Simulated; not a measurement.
# P2Rb2H4O8, r2SCAN: a self-consistent calculation at fixed positions

Program: an electronic-structure code (development build), plane waves with its own PAW datasets. The cell is strained, with displaced atoms. It was generated, and needn't be a real material.

## Input

Lengths are in Å, energies in eV and positions fractional. Keys for the starting density, mixing and convergence are left out.

```yaml
crystal:
  lattice:
    - [6.14054, 0.062758, 4.442517]
    - [0.094575, 6.182104, -0.042556]
    - [-1.623766, -0.055373, 4.507951]
  atoms:
    - { symbol: P, position: [0.254604, 0.752094, 0.291115] }
    - { symbol: P, position: [0.739585, 0.25682, 0.709179] }
    - { symbol: Rb, position: [0.255207, 0.263491, 0.793384] }
    - { symbol: Rb, position: [0.73684, 0.750607, 0.214834] }
    - { symbol: H, position: [0.415078, 0.743053, 0.798271] }
    - { symbol: H, position: [0.583903, 0.252767, 0.20235] }
    - { symbol: O, position: [0.393285, 0.750427, 0.00722] }
    - { symbol: O, position: [0.599505, 0.247972, 0.01391] }
    - { symbol: O, position: [0.328054, 0.744461, 0.510582] }
    - { symbol: O, position: [0.660647, 0.247644, 0.485023] }
    - { symbol: H, position: [0.998633, 0.492841, 0.502813] }
    - { symbol: H, position: [0.0008, 0.017827, 0.497152] }
    - { symbol: O, position: [0.128973, 0.555136, 0.284351] }
    - { symbol: O, position: [0.875076, 0.05173, 0.706688] }
    - { symbol: O, position: [0.865315, 0.446099, 0.713603] }
    - { symbol: O, position: [0.129388, 0.941272, 0.28695] }
kpoints:
  mp_grid: { grid: [3, 3, 4], shift: [0.5, 0.5, 0.5] }
magnetization:
  spin_polarized: false
scf:
  occupations: { method: fermi_dirac }
  lower_state_search: "off"
hamiltonian:
  pseudopotentials: { kind: paw }
  xc: r2scan
basis:
  ecutwfc: 500
```

## Result

- Free energy: -12693.2394 eV per cell, -793.3275 eV per atom (its zero depends on the PAW datasets)
- Energy extrapolated to zero smearing: -12693.2394 eV per cell
- Valence electrons: 80
- k-points at the start of the run: 18
- Spin: not polarised

Electrons near each atom are the smooth valence density's integral over a sphere (radii in Å: P 1.39, Rb 1.40, H 0.66, O 0.95). The spheres may overlap, only waves up to 11 Å⁻¹ are summed, and the values aren't ionic charges.

| Atom | Electrons |
|---|---|
| P 1 | 11.61 |
| P 2 | 10.42 |
| Rb 3 | 7.45 |
| Rb 4 | 7.45 |
| H 5 | 1.02 |
| H 6 | 1.31 |
| O 7 | 6.19 |
| O 8 | 6.18 |
| O 9 | 6.19 |
| O 10 | 6.12 |
| H 11 | 0.68 |
| H 12 | 0.77 |
| O 13 | 5.94 |
| O 14 | 5.92 |
| O 15 | 5.98 |
| O 16 | 6.02 |

Long-wave Fourier components of the smooth valence density, as the integral over the cell of the density times exp(-iG·r), in electrons:

| h k l | d, Å | Re | Im |
|---|---|---|---|
| 1 0 0 | 7.281 | 0.04 | -0.48 |
| 0 1 0 | 6.179 | -0.74 | 0.22 |
| 1 1 0 | 4.768 | 15.8 | 0.90 |
| 1 -1 0 | 4.657 | -15.1 | 0.11 |
| 0 0 1 | 4.603 | -4.51 | -1.09 |
| 1 0 1 | 4.494 | -15.9 | 0.30 |
| 0 1 -1 | 3.744 | -19.3 | 0.41 |
| 1 -1 1 | 3.658 | 1.60 | 0.96 |
| 0 1 1 | 3.641 | 18.5 | -0.73 |
| 2 0 0 | 3.641 | -16.3 | -0.92 |
| 1 1 1 | 3.611 | -2.47 | -0.60 |
| 1 0 -1 | 3.479 | -0.56 | -1.14 |
| 2 0 1 | 3.341 | -15.8 | -0.07 |
| 2 1 0 | 3.170 | -10.1 | -1.26 |

This state isn't known to be the ground state.
